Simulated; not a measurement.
# K4P4Eu2In2, r2SCAN: a self-consistent calculation at fixed positions

Program: an electronic-structure code (development build), plane waves with its own PAW datasets. The cell is a known structure type with other elements put in, then strained and with its atoms displaced. It was generated, and needn't be a real material.

## Input

Lengths are in Å, energies in eV and positions fractional. Keys for the starting density, mixing and convergence are left out.

```yaml
crystal:
  lattice:
    - [0.016735, 0.066795, 6.920258]
    - [6.915615, 0.018171, 0.01679]
    - [3.469795, 7.687691, -3.376667]
  atoms:
    - { symbol: K, position: [0.801119, 0.408008, 0.641222] }
    - { symbol: K, position: [0.1732, 0.590405, 0.348299] }
    - { symbol: K, position: [0.670397, 0.051645, 0.349119] }
    - { symbol: K, position: [0.327066, 0.944321, 0.654348] }
    - { symbol: P, position: [0.579102, 0.604364, 0.192105] }
    - { symbol: P, position: [0.39058, 0.384838, 0.808825] }
    - { symbol: P, position: [0.897999, 0.819516, 0.804607] }
    - { symbol: P, position: [0.122209, 0.192512, 0.202616] }
    - { symbol: Eu, position: [0.229644, 0.011403, 0.988137] }
    - { symbol: Eu, position: [0.764003, 0.006259, 0.994743] }
    - { symbol: In, position: [0.740445, 0.507365, 0.00383] }
    - { symbol: In, position: [0.233333, 0.495192, 0.990114] }
kpoints:
  mp_grid: { grid: [3, 3, 3], shift: [0.5, 0.5, 0.5] }
magnetization:
  spin_polarized: false
scf:
  occupations: { method: fermi_dirac }
  lower_state_search: standard
hamiltonian:
  pseudopotentials: { kind: paw }
  xc: r2scan
basis:
  ecutwfc: 500
```

## Result

- Free energy: -37981.9415 eV per cell, -3165.1618 eV per atom (its zero depends on the PAW datasets)
- Energy extrapolated to zero smearing: -37981.7278 eV per cell
- Valence electrons: 116
- k-points at the start of the run: 14
- Spin: not polarised

Electrons near each atom are the smooth valence density's integral over a sphere (radii in Å: K 1.40, P 1.39, Eu 1.40, In 1.40). The spheres may overlap, only waves up to 11 Å⁻¹ are summed, and the values aren't ionic charges.

| Atom | Electrons |
|---|---|
| K 1 | 7.84 |
| K 2 | 7.83 |
| K 3 | 7.83 |
| K 4 | 7.83 |
| P 5 | 4.36 |
| P 6 | 4.40 |
| P 7 | 4.40 |
| P 8 | 4.38 |
| Eu 9 | 14.84 |
| Eu 10 | 14.83 |
| In 11 | 11.48 |
| In 12 | 11.51 |

Long-wave Fourier components of the smooth valence density, as its integral over the cell times exp(-iG·r), in electrons:

| h k l | d, Å | Re | Im |
|---|---|---|---|
| 0 0 1 | 7.711 | 41.2 | 1.79 |
| 1 0 0 | 6.359 | 1.85 | -0.56 |
| 0 1 1 | 6.322 | 4.96 | 0.68 |
| 0 1 0 | 6.298 | 4.94 | -1.69 |
| 1 0 -1 | 6.268 | 3.09 | -0.85 |
| 1 1 0 | 4.903 | 1.28 | 0.40 |
| 1 -1 -1 | 4.880 | 3.82 | 0.19 |
| 1 1 1 | 4.170 | 9.59 | 1.12 |
| 1 0 1 | 4.165 | 3.82 | -0.65 |
| 1 -1 0 | 4.142 | -4.70 | -0.27 |
| 0 1 2 | 4.136 | 2.65 | 1.04 |
| 0 1 -1 | 4.115 | 3.74 | -2.55 |
| 1 1 -1 | 4.105 | -7.64 | -0.67 |
| 1 -1 -2 | 4.105 | 13.5 | -0.17 |

This state isn't known to be the ground state.
